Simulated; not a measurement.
# Co2Se2, PBEsol +U: a self-consistent calculation at fixed positions

Program: an electronic-structure code (development build), plane waves with its own PAW datasets. The cell is a known structure type with other elements put in, at an estimated volume. It was generated, and needn't be a real material.

## Input

Lengths are in Å, energies in eV and positions fractional. Keys for the starting density, mixing and convergence are left out.

```yaml
crystal:
  lattice:
    - [5.15233512, 2.57616756, 2.57616756]
    - [2.57616756, 5.15233512, 2.57616756]
    - [2.57616756, 2.57616756, 5.15233512]
  atoms:
    - { symbol: Co, position: [0.0, 0.0, 0.0], spin: 3.0 }
    - { symbol: Co, position: [0.5, 0.5, 0.5], spin: -3.0 }
    - { symbol: Se, position: [0.25, 0.25, 0.25] }
    - { symbol: Se, position: [0.75, 0.75, 0.75] }
kpoints:
  mp_grid: { grid: [6, 6, 6], shift: [0.0, 0.0, 0.0] }
magnetization:
  spin_polarized: true
scf:
  occupations: { method: fermi_dirac }
hamiltonian:
  pseudopotentials: { kind: paw }
  xc: pbesol
  hubbard:
    sites: [{ species: Co, l: d, u_eff: 3.76 }]
    projectors: all-electron-ortho-atomic
basis:
  ecutwfc: 420
```

## Result

- Free energy: -21030.9538 eV per cell, -5257.7384 eV per atom (its zero depends on the PAW datasets)
- Energy extrapolated to zero smearing: -21030.9504 eV per cell
- Valence electrons: 66
- k-points at the start of the run: 32
- Spin: collinear
- Total spin moment of the cell: about 0.0 μB

Electrons near each atom are the smooth valence density's integral over a sphere (radii in Å: Co 1.39, Se 1.40). The spheres may overlap, only waves up to 11 Å⁻¹ are summed, and the values aren't ionic charges. The spin moments are the program's own, from other spheres that don't overlap.

| Atom | Electrons | Spin moment, μB |
|---|---|---|
| Co 1 | 16.25 | 2.35 |
| Co 2 | 16.25 | -2.35 |
| Se 3 | 15.22 | 0.00 |
| Se 4 | 15.22 | 0.00 |

Long-wave Fourier components of the smooth valence density, as the integral over the cell of the density times exp(-iG·r), in electrons:

| h k l | d, Å | Re | Im |
|---|---|---|---|
| 0 1 1 | 2.975 | 3.15 | 0.00 |
| 1 0 1 | 2.975 | 3.15 | 0.00 |
| 1 1 0 | 2.975 | 3.15 | 0.00 |
| 2 2 2 | 2.975 | 3.25 | 0.00 |
| 1 1 2 | 2.576 | 42.4 | 0.00 |
| 1 2 1 | 2.576 | 42.4 | 0.00 |
| 2 1 1 | 2.576 | 42.4 | 0.00 |
| 0 1 -1 | 1.822 | 31.6 | 0.00 |
| 2 3 3 | 1.822 | 31.9 | 0.00 |
| 1 0 -1 | 1.822 | 31.6 | 0.00 |
| 1 -1 0 | 1.822 | 31.6 | 0.00 |
| 3 2 3 | 1.822 | 31.9 | 0.00 |
| 3 3 2 | 1.822 | 31.9 | 0.00 |
| 0 0 2 | 1.554 | 3.01 | 0.00 |

A later search on this cell and these settings reached a state 1.6 meV per atom lower, so the state above isn't the ground state.
